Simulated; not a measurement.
# S4Dy2Ni2, PBE: a self-consistent calculation at fixed positions

Program: an electronic-structure code (development build), plane waves with its own PAW datasets. The cell is a known structure type with other elements put in, then strained and with its atoms displaced. It was generated, and needn't be a real material.

## Input

Lengths are in Å, energies in eV and positions fractional. Keys for the starting density, mixing and convergence are left out.

```yaml
crystal:
  lattice:
    - [4.119376, -0.005631, 0.003709]
    - [-0.005631, 4.136285, 0.020603]
    - [0.007445, 0.04136, 8.291439]
  atoms:
    - { symbol: S, position: [0.74289, 0.311364, 0.487317] }
    - { symbol: S, position: [0.200939, 0.731398, 0.512523] }
    - { symbol: S, position: [0.294943, 0.23614, 0.159526] }
    - { symbol: S, position: [0.732763, 0.757894, 0.858972] }
    - { symbol: Dy, position: [0.242149, 0.26186, 0.799597] }
    - { symbol: Dy, position: [0.781342, 0.753393, 0.194] }
    - { symbol: Ni, position: [0.211048, 0.254683, 0.415524] }
    - { symbol: Ni, position: [0.731607, 0.730758, 0.606915] }
kpoints:
  mp_grid: { grid: [5, 4, 2], shift: [0.0, 0.0, 0.0] }
magnetization:
  spin_polarized: false
scf:
  occupations: { method: fermi_dirac }
  lower_state_search: "off"
hamiltonian:
  pseudopotentials: { kind: paw }
  xc: pbe
basis:
  ecutwfc: 420
```

## Result

- Free energy: -36499.9840 eV per cell, -4562.4980 eV per atom (its zero depends on the PAW datasets)
- Energy extrapolated to zero smearing: -36499.1796 eV per cell
- Valence electrons: 100
- k-points at the start of the run: 22
- Spin: not polarised

Electrons near each atom are the smooth valence density's integral over a sphere (radii in Å: S 1.32, Dy 1.40, Ni 1.38). The spheres may overlap, only waves up to 11 Å⁻¹ are summed, and the values aren't ionic charges.

| Atom | Electrons |
|---|---|
| S 1 | 5.93 |
| S 2 | 5.78 |
| S 3 | 5.50 |
| S 4 | 5.56 |
| Dy 5 | 17.83 |
| Dy 6 | 17.84 |
| Ni 7 | 18.59 |
| Ni 8 | 18.61 |

Long-wave Fourier components of the smooth valence density, as its integral over the cell times exp(-iG·r), in electrons:

| h k l | d, Å | Re | Im |
|---|---|---|---|
| 0 0 1 | 8.291 | -20.7 | 1.86 |
| 0 0 2 | 4.146 | -7.76 | -2.27 |
| 0 1 0 | 4.136 | -4.51 | 0.18 |
| 1 0 0 | 4.119 | 5.15 | 0.39 |
| 0 1 1 | 3.716 | 7.85 | -0.33 |
| 1 0 1 | 3.692 | 3.15 | -2.66 |
| 0 1 -1 | 3.687 | -0.67 | 4.21 |
| 1 0 -1 | 3.686 | -7.70 | 5.80 |
| 0 1 2 | 2.943 | 34.7 | -1.89 |
| 1 0 2 | 2.925 | 33.9 | 1.49 |
| 1 -1 0 | 2.923 | 51.2 | 0.86 |
| 1 0 -2 | 2.919 | -34.2 | -5.31 |
| 1 1 0 | 2.915 | -51.1 | -2.49 |
| 0 1 -2 | 2.913 | -37.2 | -2.55 |

This state isn't known to be the ground state.
